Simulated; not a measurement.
# Tm2Ge2S8K2, PBE: a self-consistent calculation at fixed positions

Program: an electronic-structure code (development build), plane waves with its own PAW datasets. The cell is a known structure type with other elements put in, then strained and with its atoms displaced. It was generated, and needn't be a real material.

## Input

Lengths are in Å, energies in eV and positions fractional. Keys for the starting density, mixing and convergence are left out.

```yaml
crystal:
  lattice:
    - [6.497675, -0.009047, -0.002986]
    - [-0.00929, 6.676479, -0.003009]
    - [-2.678274, 9.0e-06, 8.244023]
  atoms:
    - { symbol: Tm, position: [0.228778, 0.139625, 0.530791] }
    - { symbol: Tm, position: [0.776609, 0.63521, 0.447114] }
    - { symbol: Ge, position: [0.213953, 0.597809, 0.323188] }
    - { symbol: Ge, position: [0.789353, 0.116075, 0.681334] }
    - { symbol: S, position: [0.009699, 0.871816, 0.294284] }
    - { symbol: S, position: [0.977658, 0.371219, 0.707691] }
    - { symbol: S, position: [0.012053, 0.877581, 0.719342] }
    - { symbol: S, position: [0.956963, 0.378868, 0.254618] }
    - { symbol: S, position: [0.591573, 0.099725, 0.845548] }
    - { symbol: S, position: [0.41327, 0.601942, 0.167637] }
    - { symbol: S, position: [0.543773, 0.035605, 0.427204] }
    - { symbol: S, position: [0.418796, 0.53735, 0.570971] }
    - { symbol: K, position: [0.255651, 0.131949, 0.069494] }
    - { symbol: K, position: [0.742303, 0.607856, 0.947995] }
kpoints:
  mp_grid: { grid: [3, 3, 3], shift: [0.5, 0.5, 0.0] }
magnetization:
  spin_polarized: false
scf:
  occupations: { method: fermi_dirac }
  lower_state_search: "off"
hamiltonian:
  pseudopotentials: { kind: paw }
  xc: pbe
basis:
  ecutwfc: 420
```

## Result

- Free energy: -44719.6295 eV per cell, -3194.2593 eV per atom (its zero depends on the PAW datasets)
- Energy extrapolated to zero smearing: -44719.1277 eV per cell
- Valence electrons: 140
- k-points at the start of the run: 14
- Spin: not polarised

Electrons near each atom are the smooth valence density's integral over a sphere (radii in Å: Tm 1.40, Ge 1.40, S 1.32, K 1.40). The spheres may overlap, only waves up to 11 Å⁻¹ are summed, and the values aren't ionic charges.

| Atom | Electrons |
|---|---|
| Tm 1 | 20.75 |
| Tm 2 | 20.73 |
| Ge 3 | 13.62 |
| Ge 4 | 13.66 |
| S 5 | 5.39 |
| S 6 | 5.49 |
| S 7 | 5.44 |
| S 8 | 5.43 |
| S 9 | 5.32 |
| S 10 | 5.40 |
| S 11 | 5.36 |
| S 12 | 5.37 |
| K 13 | 7.81 |
| K 14 | 7.83 |

Long-wave Fourier components of the smooth valence density, as its integral over the cell times exp(-iG·r), in electrons:

| h k l | d, Å | Re | Im |
|---|---|---|---|
| 0 0 1 | 8.243 | -45.7 | -3.91 |
| 0 1 0 | 6.676 | -2.06 | -2.22 |
| 1 0 0 | 6.179 | 13.4 | 0.23 |
| 1 0 -1 | 5.897 | 9.99 | 2.41 |
| 0 1 -1 | 5.190 | -22.0 | -22.8 |
| 0 1 1 | 5.186 | 20.7 | 22.4 |
| 1 -1 0 | 4.541 | 17.8 | -11.4 |
| 1 1 0 | 4.528 | -19.1 | -11.1 |
| 1 -1 -1 | 4.424 | -9.63 | 6.48 |
| 1 1 -1 | 4.415 | 13.9 | -1.33 |
| 1 0 1 | 4.341 | -25.0 | 2.47 |
| 0 0 2 | 4.121 | 13.4 | 2.95 |
| 1 0 -2 | 4.057 | 0.99 | -2.58 |
| 1 -1 1 | 3.644 | -16.1 | 7.20 |

This state isn't known to be the ground state.
